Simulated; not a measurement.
# ONCH2, r2SCAN: a self-consistent calculation at fixed positions

Program: an electronic-structure code (development build), plane waves with its own PAW datasets. The system is an isolated atom, molecule or cluster in a periodic box.

## Input

Lengths are in Å, energies in eV and positions fractional. Keys for the starting density, mixing and convergence are left out.

```yaml
crystal:
  lattice:
    - [9.64804, 0.0, 0.0]
    - [0.0, 8.837319, 0.0]
    - [0.0, 0.0, 10.09407]
  atoms:
    - { symbol: O, position: [0.523526562, 0.516151573, 0.390535841] }
    - { symbol: "N", position: [0.584568597, 0.570498489, 0.505643332] }
    - { symbol: C, position: [0.523321713, 0.56359784, 0.621080866], spin: 1.0 }
    - { symbol: H, position: [0.577918781, 0.429501511, 0.366825517] }
    - { symbol: H, position: [0.415431403, 0.522274305, 0.633174483] }
kpoints:
  mp_grid: { grid: [1, 1, 1], shift: [0.0, 0.0, 0.0] }
magnetization:
  spin_polarized: true
scf:
  occupations: { method: gaussian, width: 0.0353 }
hamiltonian:
  pseudopotentials: { kind: paw }
  xc: r2scan
basis:
  ecutwfc: 500
```

## Result

- Free energy: -1231.4327 eV per cell, -246.2865 eV per atom (its zero depends on the PAW datasets)
- Energy extrapolated to zero smearing: -1231.4327 eV per cell
- Valence electrons: 17
- k-points at the start of the run: 1
- Spin: collinear
- Total spin moment of the cell: about 1.0 μB

Electrons near each atom are the smooth valence density's integral over a sphere (radii in Å: O 0.95, N 1.02, C 1.06, H 0.66). The spheres may overlap, only waves up to 11 Å⁻¹ are summed, and the values aren't ionic charges. The spin moments are the program's own, from other spheres that don't overlap.

| Atom | Electrons | Spin moment, μB |
|---|---|---|
| O 1 | 5.97 | 0.04 |
| N 2 | 5.39 | -0.01 |
| C 3 | 4.24 | 0.18 |
| H 4 | 1.07 | 0.00 |
| H 5 | 0.81 | 0.05 |

Long-wave Fourier components of the smooth valence density, as its integral over the cell times exp(-iG·r), in electrons:

| h k l | d, Å | Re | Im |
|---|---|---|---|
| 0 0 1 | 10.094 | -13.3 | -0.93 |
| 1 0 0 | 9.648 | -15.2 | 3.85 |
| 0 1 0 | 8.837 | -15.2 | 4.02 |
| 1 0 1 | 6.974 | 12.5 | -2.39 |
| 1 0 -1 | 6.974 | 11.3 | -4.38 |
| 0 1 1 | 6.649 | 11.0 | -2.21 |
| 0 1 -1 | 6.649 | 12.8 | -4.47 |
| 1 1 0 | 6.517 | 12.5 | -6.84 |
| 1 -1 0 | 6.517 | 14.9 | 0.17 |
| 1 1 1 | 5.475 | -9.32 | 4.50 |
| 1 1 -1 | 5.475 | -9.78 | 7.12 |
| 1 -1 1 | 5.475 | -13.2 | -0.99 |
| 1 -1 -1 | 5.475 | -10.3 | 1.08 |
| 0 0 2 | 5.047 | 5.36 | 1.72 |

This state isn't known to be the ground state.
